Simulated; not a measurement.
# Sn2S2, r2SCAN: a self-consistent calculation at fixed positions

Program: an electronic-structure code (development build), plane waves with its own PAW datasets. The cell is a known structure type with other elements put in, at an estimated volume. It was generated, and needn't be a real material.

## Input

Lengths are in Å, energies in eV and positions fractional. Keys for the starting density, mixing and convergence are left out.

```yaml
crystal:
  lattice:
    - [4.203635, 0.0, 0.0]
    - [0.0, 4.203635, 0.0]
    - [0.0, 0.0, 5.34803]
  atoms:
    - { symbol: Sn, position: [0.5, 0.0, 0.2383] }
    - { symbol: Sn, position: [0.0, 0.5, 0.7617] }
    - { symbol: S, position: [0.0, 0.0, 0.0] }
    - { symbol: S, position: [0.5, 0.5, 0.0] }
kpoints:
  mp_grid: { grid: [4, 4, 4], shift: [0.0, 0.0, 0.5] }
magnetization:
  spin_polarized: false
scf:
  occupations: { method: fermi_dirac, width: 0.07 }
  lower_state_search: "off"
hamiltonian:
  pseudopotentials: { kind: paw }
  xc: r2scan
basis:
  ecutwfc: 500
```

## Result

- Free energy: -13888.3126 eV per cell, -3472.0781 eV per atom (its zero depends on the PAW datasets)
- Energy extrapolated to zero smearing: -13888.3061 eV per cell
- Valence electrons: 40
- k-points at the start of the run: 12
- Spin: not polarised

Electrons near each atom are the smooth valence density's integral over a sphere (radii in Å: Sn 1.40, S 1.32). The spheres may overlap, only waves up to 11 Å⁻¹ are summed, and the values aren't ionic charges.

| Atom | Electrons |
|---|---|
| Sn 1 | 12.40 |
| Sn 2 | 12.40 |
| S 3 | 5.72 |
| S 4 | 5.72 |

Long-wave Fourier components of the smooth valence density, as the integral over the cell of the density times exp(-iG·r), in electrons:

| h k l | d, Å | Re | Im |
|---|---|---|---|
| 0 0 1 | 5.348 | 10.8 | 0.00 |
| 0 1 1 | 3.305 | 0.00 | -17.5 |
| 0 1 -1 | 3.305 | 0.00 | 17.5 |
| 1 0 1 | 3.305 | 0.00 | 17.5 |
| 1 0 -1 | 3.305 | 0.00 | -17.5 |
| 1 1 0 | 2.972 | -10.9 | 0.00 |
| 1 -1 0 | 2.972 | -10.9 | 0.00 |
| 0 0 2 | 2.674 | -10.0 | 0.00 |
| 1 1 1 | 2.598 | 3.19 | 0.00 |
| 1 1 -1 | 2.598 | 3.19 | 0.00 |
| 1 -1 1 | 2.598 | 3.19 | 0.00 |
| 1 -1 -1 | 2.598 | 3.19 | 0.00 |
| 0 1 2 | 2.256 | 0.00 | -1.75 |
| 0 1 -2 | 2.256 | 0.00 | 1.75 |

This state isn't known to be the ground state.
